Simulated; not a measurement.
# Rb2I6Pt, PBE: a self-consistent calculation at fixed positions

Program: an electronic-structure code (development build), plane waves with its own PAW datasets. The cell is strained, with displaced atoms. It was generated, and needn't be a real material.

## Input

Lengths are in Å, energies in eV and positions fractional. Keys for the starting density, mixing and convergence are left out.

```yaml
crystal:
  lattice:
    - [-0.044069, 5.425797, 5.446868]
    - [5.403648, -0.002191, 5.40499]
    - [5.406072, 5.386343, -0.004615]
  atoms:
    - { symbol: Rb, position: [0.242041, 0.289734, 0.238521] }
    - { symbol: Rb, position: [0.709293, 0.775986, 0.752616] }
    - { symbol: I, position: [0.187557, 0.248398, 0.761872] }
    - { symbol: I, position: [0.716953, 0.763976, 0.233106] }
    - { symbol: I, position: [0.742597, 0.244492, 0.206183] }
    - { symbol: I, position: [0.239768, 0.779518, 0.707766] }
    - { symbol: I, position: [0.243844, 0.756616, 0.256409] }
    - { symbol: I, position: [0.746722, 0.191018, 0.799724] }
    - { symbol: Pt, position: [0.995692, 0.983507, 0.05396] }
kpoints:
  mp_grid: { grid: [3, 3, 3], shift: [0.0, 0.5, 0.5] }
magnetization:
  spin_polarized: false
scf:
  occupations: { method: fermi_dirac }
  lower_state_search: "off"
hamiltonian:
  pseudopotentials: { kind: paw }
  xc: pbe
basis:
  ecutwfc: 420
```

## Result

- Free energy: -64139.1317 eV per cell, -7126.5702 eV per atom (its zero depends on the PAW datasets)
- Energy extrapolated to zero smearing: -64139.1040 eV per cell
- Valence electrons: 138
- k-points at the start of the run: 14
- Spin: not polarised

Electrons near each atom are the smooth valence density's integral over a sphere (radii in Å: Rb 1.40, I 1.40, Pt 1.40). The spheres may overlap, only waves up to 11 Å⁻¹ are summed, and the values aren't ionic charges.

| Atom | Electrons |
|---|---|
| Rb 1 | 7.46 |
| Rb 2 | 7.46 |
| I 3 | 15.16 |
| I 4 | 15.10 |
| I 5 | 15.34 |
| I 6 | 15.08 |
| I 7 | 15.22 |
| I 8 | 15.11 |
| Pt 9 | 17.35 |

Long-wave Fourier components of the smooth valence density, as the integral over the cell of the density times exp(-iG·r), in electrons:

| h k l | d, Å | Re | Im |
|---|---|---|---|
| 1 0 0 | 6.308 | 17.5 | 1.03 |
| 0 0 1 | 6.247 | 22.3 | -5.75 |
| 0 1 0 | 6.243 | 25.8 | 2.48 |
| 1 1 1 | 6.240 | 19.6 | -2.00 |
| 1 1 0 | 5.428 | 30.0 | 0.22 |
| 0 1 1 | 5.427 | 30.3 | -7.60 |
| 1 0 1 | 5.407 | 27.2 | 14.9 |
| 1 0 -1 | 3.854 | -0.58 | 9.40 |
| 1 -1 0 | 3.845 | -1.69 | 10.8 |
| 2 1 1 | 3.844 | 1.77 | -8.10 |
| 1 2 1 | 3.821 | -0.70 | -9.41 |
| 0 1 -1 | 3.818 | -0.80 | -11.3 |
| 1 1 2 | 3.816 | 0.02 | -8.03 |
| 2 1 0 | 3.288 | 3.65 | -1.66 |

This state isn't known to be the ground state.
